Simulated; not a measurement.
# Sc8Cu, PBE: a self-consistent calculation at fixed positions

Program: an electronic-structure code (development build), plane waves with its own PAW datasets. The system is an isolated atom, molecule or cluster in a periodic box.

## Input

Lengths are in Å, energies in eV and positions fractional. Keys for the starting density, mixing and convergence are left out.

```yaml
crystal:
  lattice:
    - [12.282618, 0.0, 0.0]
    - [0.0, 12.282618, 0.0]
    - [0.0, 0.0, 12.282618]
  atoms:
    - { symbol: Sc, position: [0.370712206, 0.370712206, 0.370712206] }
    - { symbol: Sc, position: [0.370712206, 0.370712206, 0.629287794] }
    - { symbol: Sc, position: [0.370712206, 0.629287794, 0.370712206] }
    - { symbol: Sc, position: [0.370712206, 0.629287794, 0.629287794] }
    - { symbol: Sc, position: [0.629287794, 0.370712206, 0.370712206] }
    - { symbol: Sc, position: [0.629287794, 0.370712206, 0.629287794] }
    - { symbol: Sc, position: [0.629287794, 0.629287794, 0.370712206] }
    - { symbol: Sc, position: [0.629287794, 0.629287794, 0.629287794] }
    - { symbol: Cu, position: [0.5, 0.5, 0.5], spin: 1 }
kpoints:
  mp_grid: { grid: [1, 1, 1], shift: [0.0, 0.0, 0.0] }
magnetization:
  spin_polarized: true
scf:
  occupations: { method: fermi_dirac }
hamiltonian:
  pseudopotentials: { kind: paw }
  xc: pbe
basis:
  ecutwfc: 420
```

## Result

- Free energy: -23694.8663 eV per cell, -2632.7629 eV per atom (its zero depends on the PAW datasets)
- Energy extrapolated to zero smearing: -23694.4856 eV per cell
- Valence electrons: 107
- k-points at the start of the run: 1
- Spin: collinear
- Total spin moment of the cell: about 11.0 μB

Electrons near each atom are the smooth valence density's integral over a sphere (radii in Å: Sc 1.40, Cu 1.40). The spheres may overlap, only waves up to 11 Å⁻¹ are summed, and the values aren't ionic charges. The spin moments are the program's own, from other spheres that don't overlap.

| Atom | Electrons | Spin moment, μB |
|---|---|---|
| Sc 1 | 9.40 | 0.75 |
| Sc 2 | 9.40 | 0.75 |
| Sc 3 | 9.40 | 0.75 |
| Sc 4 | 9.40 | 0.75 |
| Sc 5 | 9.40 | 0.75 |
| Sc 6 | 9.40 | 0.75 |
| Sc 7 | 9.40 | 0.75 |
| Sc 8 | 9.40 | 0.75 |
| Cu 9 | 18.66 | 0.21 |

Long-wave Fourier components of the smooth valence density, as its integral over the cell times exp(-iG·r), in electrons:

| h k l | d, Å | Re | Im |
|---|---|---|---|
| 0 0 1 | 12.283 | -76.8 | 0.00 |
| 0 1 0 | 12.283 | -76.8 | 0.00 |
| 1 0 0 | 12.283 | -76.8 | 0.00 |
| 0 1 1 | 8.685 | 56.7 | 0.00 |
| 0 1 -1 | 8.685 | 56.7 | 0.00 |
| 1 0 1 | 8.685 | 56.7 | 0.00 |
| 1 0 -1 | 8.685 | 56.7 | 0.00 |
| 1 1 0 | 8.685 | 56.7 | 0.00 |
| 1 -1 0 | 8.685 | 56.7 | 0.00 |
| 1 1 1 | 7.091 | -43.4 | 0.00 |
| 1 1 -1 | 7.091 | -43.4 | 0.00 |
| 1 -1 1 | 7.091 | -43.4 | 0.00 |
| 1 -1 -1 | 7.091 | -43.4 | 0.00 |
| 0 0 2 | 6.141 | 14.9 | 0.00 |

This state isn't known to be the ground state.
